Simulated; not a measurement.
# Tl2Al2F8, a composed functional: a self-consistent calculation at fixed positions

Program: an electronic-structure code (development build), plane waves with its own PAW datasets. The cell is a slab in vacuum. It was generated, and needn't be a real material.

## Input

Lengths are in Å, energies in eV and positions fractional. Keys for the starting density, mixing and convergence are left out.

```yaml
crystal:
  lattice:
    - [3.734834, 0.0, 0.0]
    - [0.047566, 6.571481, 0.0]
    - [0.0, 0.0, 22.79570008]
  atoms:
    - { symbol: Tl, position: [0.040669, 0.990327, 0.37356737] }
    - { symbol: Tl, position: [0.95416, 0.019768, 0.54165189] }
    - { symbol: Al, position: [0.510747, 0.527076, 0.45804392] }
    - { symbol: Al, position: [0.564769, 0.48461, 0.62712266] }
    - { symbol: F, position: [0.967738, 0.512233, 0.43808253] }
    - { symbol: F, position: [0.018674, 0.475912, 0.61860277] }
    - { symbol: F, position: [0.525057, 0.493048, 0.37287734] }
    - { symbol: F, position: [0.49493, 0.544351, 0.54448468] }
    - { symbol: F, position: [0.460549, 0.232545, 0.45391723] }
    - { symbol: F, position: [0.432246, 0.193712, 0.62044942] }
    - { symbol: F, position: [0.464333, 0.79285, 0.44829832] }
    - { symbol: F, position: [0.50664, 0.780047, 0.62520871] }
kpoints:
  mp_grid: { grid: [5, 3, 1], shift: [0.0, 0.5, 0.0] }
magnetization:
  spin_polarized: false
scf:
  occupations: { method: fermi_dirac }
  lower_state_search: "off"
hamiltonian:
  pseudopotentials: { kind: paw }
  xc: { exchange: { pbe: 0.33, rpbe: 0.67 }, correlation: pbe }
efield:
  axis: 3
  dipole_correction: true
basis:
  ecutwfc: 420
```

## Result

- Free energy: -30474.0526 eV per cell, -2539.5044 eV per atom (its zero depends on the PAW datasets)
- Energy extrapolated to zero smearing: -30474.0390 eV per cell
- Valence electrons: 88
- k-points at the start of the run: 8
- Spin: not polarised

Electrons near each atom are the smooth valence density's integral over a sphere (radii in Å: Tl 1.40, Al 1.40, F 0.96). The spheres may overlap, only waves up to 11 Å⁻¹ are summed, and the values aren't ionic charges.

| Atom | Electrons |
|---|---|
| Tl 1 | 11.06 |
| Tl 2 | 11.08 |
| Al 3 | 3.54 |
| Al 4 | 3.04 |
| F 5 | 6.77 |
| F 6 | 6.79 |
| F 7 | 6.69 |
| F 8 | 6.75 |
| F 9 | 6.69 |
| F 10 | 6.66 |
| F 11 | 6.75 |
| F 12 | 6.66 |

Long-wave Fourier components of the smooth valence density, as its integral over the cell times exp(-iG·r), in electrons:

| h k l | d, Å | Re | Im |
|---|---|---|---|
| 0 0 1 | 22.796 | -72.6 | -0.05 |
| 0 0 2 | 11.398 | 35.4 | 0.32 |
| 0 0 3 | 7.599 | 3.35 | -1.20 |
| 0 1 0 | 6.572 | -2.26 | 0.62 |
| 0 1 1 | 6.314 | 2.83 | -2.92 |
| 0 1 -1 | 6.314 | 1.03 | 2.02 |
| 0 0 4 | 5.699 | -25.2 | 3.02 |
| 0 1 2 | 5.693 | -2.38 | 2.23 |
| 0 1 -2 | 5.693 | 0.66 | -2.08 |
| 0 1 3 | 4.971 | 0.63 | 1.68 |
| 0 1 -3 | 4.971 | -2.59 | -1.30 |
| 0 0 5 | 4.559 | 24.5 | -5.30 |
| 0 1 4 | 4.305 | 2.11 | -6.63 |
| 0 1 -4 | 4.305 | 4.18 | 6.19 |

This state isn't known to be the ground state.
